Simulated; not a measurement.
# BaNiY2O5, a composed functional: a self-consistent calculation at fixed positions

Program: an electronic-structure code (development build), plane waves with its own PAW datasets. The cell matches entry 2002505 of the Crystallography Open Database, at 0.969 times its volume per atom.

## Input

Lengths are in Å, energies in eV and positions fractional. Keys for the starting density, mixing and convergence are left out.

```yaml
crystal:
  lattice:
    - [-1.86082328, 2.85149768, 5.59914352]
    - [1.86082328, -2.85149768, 5.59914352]
    - [1.86082328, 2.85149768, -5.59914352]
  atoms:
    - { symbol: Ba, position: [0.0, 0.0, 0.0] }
    - { symbol: Ni, position: [0.5, 0.5, 0.0] }
    - { symbol: "Y", position: [0.7025, 0.2025, 0.5] }
    - { symbol: "Y", position: [0.2975, 0.7975, 0.5] }
    - { symbol: O, position: [0.111, 0.3512, 0.7598] }
    - { symbol: O, position: [0.5914, 0.3512, 0.2402] }
    - { symbol: O, position: [0.889, 0.6488, 0.2402] }
    - { symbol: O, position: [0.4086, 0.6488, 0.7598] }
    - { symbol: O, position: [0.5, 0.0, 0.5] }
kpoints:
  mp_grid: { grid: [4, 5, 6], shift: [0.5, 0.0, 0.5] }
magnetization:
  spin_polarized: false
scf:
  occupations: { method: fermi_dirac, width: 0.1316 }
  lower_state_search: "off"
hamiltonian:
  pseudopotentials: { kind: paw }
  xc: { exchange: { slater: 0.25, rpbe: 0.75 }, correlation: pbe }
basis:
  ecutwfc: 420
```

## Result

- Free energy: -22181.5970 eV per cell, -2464.6219 eV per atom (its zero depends on the PAW datasets)
- Energy extrapolated to zero smearing: -22181.4910 eV per cell
- Valence electrons: 80
- k-points at the start of the run: 60
- Spin: not polarised

Electrons near each atom are the smooth valence density's integral over a sphere (radii in Å: Ba 1.40, Ni 1.38, Y 1.40, O 0.95). The spheres may overlap, only waves up to 11 Å⁻¹ are summed, and the values aren't ionic charges.

| Atom | Electrons |
|---|---|
| Ba 1 | 7.38 |
| Ni 2 | 18.24 |
| Y 3 | 9.12 |
| Y 4 | 9.12 |
| O 5 | 5.67 |
| O 6 | 5.67 |
| O 7 | 5.67 |
| O 8 | 5.67 |
| O 9 | 5.80 |

Long-wave Fourier components of the smooth valence density, as its integral over the cell times exp(-iG·r), in electrons:

| h k l | d, Å | Re | Im |
|---|---|---|---|
| 1 1 -1 | 5.599 | 8.33 | 0.00 |
| 0 1 -1 | 5.082 | -20.6 | 0.00 |
| 1 0 0 | 5.082 | -20.6 | 0.00 |
| 1 0 -1 | 3.532 | -13.2 | 0.00 |
| 0 1 0 | 3.532 | -13.2 | 0.00 |
| 1 2 -2 | 3.123 | -4.94 | 0.00 |
| 2 1 -1 | 3.123 | -4.94 | 0.00 |
| 0 0 1 | 3.117 | 2.77 | 0.00 |
| 1 -1 0 | 3.117 | 2.77 | 0.00 |
| 1 -1 1 | 2.852 | 13.1 | 0.00 |
| 2 2 -2 | 2.800 | 9.70 | 0.00 |
| 2 0 -1 | 2.723 | 19.1 | 0.00 |
| 0 2 -1 | 2.723 | 19.1 | 0.00 |
| 1 1 0 | 2.723 | 19.1 | 0.00 |

This state isn't known to be the ground state.
